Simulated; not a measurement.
# Nb2Ru2, PBE +U with spin-orbit coupling: a self-consistent calculation at fixed positions

Program: an electronic-structure code (development build), plane waves with its own PAW datasets. The cell is strained, with displaced atoms. It was generated, and needn't be a real material.

## Input

Lengths are in Å, energies in eV and positions fractional. Keys for the starting density, mixing and convergence are left out.

```yaml
crystal:
  lattice:
    - [3.015435, 0.064262, -3.378069]
    - [0.077835, 2.92382, 0.012048]
    - [2.939838, 0.091409, 3.310971]
  atoms:
    - { symbol: Nb, position: [0.976869, 0.009968, 0.003712] }
    - { symbol: Nb, position: [0.502625, 0.989054, 0.520348] }
    - { symbol: Ru, position: [0.02099, 0.538779, 0.509805] }
    - { symbol: Ru, position: [0.497974, 0.509331, 0.009633] }
kpoints:
  mp_grid: { grid: [4, 6, 4], shift: [0.5, 0.0, 0.0] }
magnetization:
  noncollinear: true
  spin_orbit: true
scf:
  occupations: { method: fermi_dirac, width: 0.0375 }
hamiltonian:
  pseudopotentials: { kind: paw_fr }
  xc: pbe
  hubbard:
    projectors: all-electron-ortho-atomic
    sites: [{ species: Nb, l: d, u: 2.93, j: 0.52 }]
basis:
  ecutwfc: 420
```

## Result

- Free energy: -20861.4010 eV per cell, -5215.3502 eV per atom (its zero depends on the PAW datasets)
- Energy extrapolated to zero smearing: -20861.3910 eV per cell
- Valence electrons: 58
- k-points at the start of the run: 48
- Spin: spinor wavefunctions, with every site's spin moment under 0.01 μB

Electrons near each atom are the smooth valence density's integral over a sphere (radii in Å: Nb 1.40, Ru 1.40). The spheres may overlap, only waves up to 11 Å⁻¹ are summed, and the values aren't ionic charges.

| Atom | Electrons |
|---|---|
| Nb 1 | 11.73 |
| Nb 2 | 11.75 |
| Ru 3 | 15.61 |
| Ru 4 | 15.61 |

Eigenvalues of the Hubbard occupation matrices (spin and orbital together):

- Nb 1 4d: 0.35 0.35 0.40 0.40 0.43 0.43 0.46 0.46 0.48 0.48
- Nb 2 4d: 0.35 0.35 0.40 0.40 0.43 0.43 0.46 0.46 0.49 0.49

Long-wave Fourier components of the smooth valence density, as its integral over the cell times exp(-iG·r), in electrons:

| h k l | d, Å | Re | Im |
|---|---|---|---|
| 1 0 0 | 4.496 | -0.21 | -0.28 |
| 0 0 1 | 4.395 | 0.07 | 1.01 |
| 1 0 -1 | 3.344 | -6.11 | 2.13 |
| 1 0 1 | 2.974 | -5.70 | 2.18 |
| 0 1 0 | 2.921 | -5.47 | 2.91 |
| 1 1 0 | 2.488 | 0.54 | 2.71 |
| 0 1 1 | 2.485 | -0.33 | -1.61 |
| 1 -1 0 | 2.412 | -0.06 | 1.16 |
| 0 1 -1 | 2.384 | -0.04 | -2.56 |
| 2 0 0 | 2.248 | 22.5 | -0.47 |
| 1 -1 -1 | 2.210 | 22.0 | 3.24 |
| 0 0 2 | 2.197 | 21.8 | -2.93 |
| 1 1 -1 | 2.190 | 21.5 | -0.72 |
| 1 1 1 | 2.141 | 20.6 | -3.48 |

This state isn't known to be the ground state.
